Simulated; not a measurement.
# I6Cs2Te, PBEsol: a self-consistent calculation at fixed positions

Program: an electronic-structure code (development build), plane waves with its own PAW datasets. The cell is strained, with displaced atoms. It was generated, and needn't be a real material.

## Input

Lengths are in Å, energies in eV and positions fractional. Keys for the starting density, mixing and convergence are left out.

```yaml
crystal:
  lattice:
    - [-0.04858, 5.683395, 5.796827]
    - [5.817908, -0.073618, 5.821865]
    - [5.752729, 5.643254, -0.008439]
  atoms:
    - { symbol: I, position: [0.752568, 0.252045, 0.232465] }
    - { symbol: I, position: [0.275095, 0.746082, 0.232375] }
    - { symbol: I, position: [0.253584, 0.770077, 0.725858] }
    - { symbol: I, position: [0.737686, 0.269038, 0.741736] }
    - { symbol: I, position: [0.240387, 0.250242, 0.747757] }
    - { symbol: I, position: [0.753046, 0.739243, 0.254722] }
    - { symbol: Cs, position: [0.243135, 0.245127, 0.247933] }
    - { symbol: Cs, position: [0.755919, 0.755622, 0.753189] }
    - { symbol: Te, position: [0.008085, 0.991711, 0.993268] }
kpoints:
  mp_grid: { grid: [3, 3, 3], shift: [0.0, 0.5, 0.5] }
magnetization:
  spin_polarized: false
scf:
  occupations: { method: methfessel_paxton, width: 0.0247 }
  lower_state_search: "off"
hamiltonian:
  pseudopotentials: { kind: paw }
  xc: pbesol
basis:
  ecutwfc: 420
```

## Result

- Free energy: -62674.1648 eV per cell, -6963.7961 eV per atom (its zero depends on the PAW datasets)
- Energy extrapolated to zero smearing: -62674.1648 eV per cell
- Valence electrons: 136
- k-points at the start of the run: 14
- Spin: not polarised

Electrons near each atom are the smooth valence density's integral over a sphere (radii in Å: I 1.40, Cs 1.40, Te 1.40). The spheres may overlap, only waves up to 11 Å⁻¹ are summed, and the values aren't ionic charges.

| Atom | Electrons |
|---|---|
| I 1 | 15.08 |
| I 2 | 15.07 |
| I 3 | 15.09 |
| I 4 | 15.06 |
| I 5 | 15.08 |
| I 6 | 15.07 |
| Cs 7 | 6.67 |
| Cs 8 | 6.67 |
| Te 9 | 13.91 |

Long-wave Fourier components of the smooth valence density, as the integral over the cell of the density times exp(-iG·r), in electrons:

| h k l | d, Å | Re | Im |
|---|---|---|---|
| 0 1 0 | 6.730 | 12.9 | 0.62 |
| 1 0 0 | 6.691 | 12.0 | -0.47 |
| 0 0 1 | 6.629 | 13.7 | 0.58 |
| 1 1 1 | 6.616 | 14.2 | 0.72 |
| 1 1 0 | 5.814 | 29.3 | -6.68 |
| 0 1 1 | 5.809 | 29.4 | 1.26 |
| 1 0 1 | 5.699 | 29.3 | 2.29 |
| 1 2 1 | 4.115 | -4.28 | -1.60 |
| 1 -1 0 | 4.109 | -3.93 | -2.90 |
| 1 0 -1 | 4.103 | -4.51 | -0.95 |
| 0 1 -1 | 4.082 | -4.61 | -2.63 |
| 2 1 1 | 4.058 | -4.08 | -0.02 |
| 1 1 2 | 4.029 | -4.03 | -4.31 |
| 0 2 1 | 3.521 | 2.55 | 1.55 |

This state isn't known to be the ground state.
